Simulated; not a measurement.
# Cs2AgAuCl6, r2SCAN: a self-consistent calculation at fixed positions

Program: an electronic-structure code (development build), plane waves with its own PAW datasets. The cell is strained, with displaced atoms. It was generated, and needn't be a real material.

## Input

Lengths are in Å, energies in eV and positions fractional. Keys for the starting density, mixing and convergence are left out.

```yaml
crystal:
  lattice:
    - [0.069792, 5.320639, 5.276572]
    - [4.972382, 0.202831, 5.143533]
    - [5.141399, 5.356618, 0.033814]
  atoms:
    - { symbol: Cs, position: [0.250143, 0.261932, 0.196524] }
    - { symbol: Cs, position: [0.789768, 0.681771, 0.807777] }
    - { symbol: Ag, position: [0.541732, 0.513404, 0.470589] }
    - { symbol: Au, position: [0.96428, 0.020553, 0.037096] }
    - { symbol: Cl, position: [0.745522, 0.237254, 0.252693] }
    - { symbol: Cl, position: [0.287013, 0.768946, 0.19871] }
    - { symbol: Cl, position: [0.277383, 0.746221, 0.76286] }
    - { symbol: Cl, position: [0.743335, 0.23036, 0.777211] }
    - { symbol: Cl, position: [0.197355, 0.253694, 0.819158] }
    - { symbol: Cl, position: [0.761919, 0.776197, 0.163039] }
kpoints:
  mp_grid: { grid: [3, 3, 3], shift: [0.5, 0.0, 0.0] }
magnetization:
  spin_polarized: false
scf:
  occupations: { method: fermi_dirac, width: 0.1024 }
  lower_state_search: "off"
hamiltonian:
  pseudopotentials: { kind: paw }
  xc: r2scan
basis:
  ecutwfc: 500
```

## Result

- Free energy: -38650.9120 eV per cell, -3865.0912 eV per atom (its zero depends on the PAW datasets)
- Energy extrapolated to zero smearing: -38650.8599 eV per cell
- Valence electrons: 98
- k-points at the start of the run: 14
- Spin: not polarised

Electrons near each atom are the smooth valence density's integral over a sphere (radii in Å: Cs 1.40, Ag 1.40, Au 1.40, Cl 1.28). The spheres may overlap, only waves up to 11 Å⁻¹ are summed, and the values aren't ionic charges.

| Atom | Electrons |
|---|---|
| Cs 1 | 6.71 |
| Cs 2 | 6.74 |
| Ag 3 | 17.87 |
| Au 4 | 17.92 |
| Cl 5 | 6.43 |
| Cl 6 | 6.21 |
| Cl 7 | 6.18 |
| Cl 8 | 6.22 |
| Cl 9 | 6.26 |
| Cl 10 | 6.29 |

Long-wave Fourier components of the smooth valence density, as the integral over the cell of the density times exp(-iG·r), in electrons:

| h k l | d, Å | Re | Im |
|---|---|---|---|
| 1 1 1 | 6.058 | -4.00 | 0.00 |
| 0 0 1 | 6.013 | 12.9 | -6.33 |
| 1 0 0 | 5.950 | 0.95 | 8.25 |
| 0 1 0 | 5.750 | -1.05 | -1.24 |
| 1 0 1 | 5.231 | 31.8 | 0.93 |
| 1 1 0 | 5.190 | 30.3 | -6.27 |
| 0 1 1 | 5.017 | 29.1 | -5.37 |
| 2 1 1 | 3.746 | 25.5 | -7.62 |
| 1 1 2 | 3.709 | 23.2 | -2.90 |
| 1 0 -1 | 3.645 | 25.3 | -2.79 |
| 0 1 -1 | 3.626 | 26.7 | 1.48 |
| 1 2 1 | 3.571 | 25.7 | -5.17 |
| 1 -1 0 | 3.539 | 24.3 | 3.66 |
| 2 1 2 | 3.205 | 1.53 | -0.45 |

This state isn't known to be the ground state.
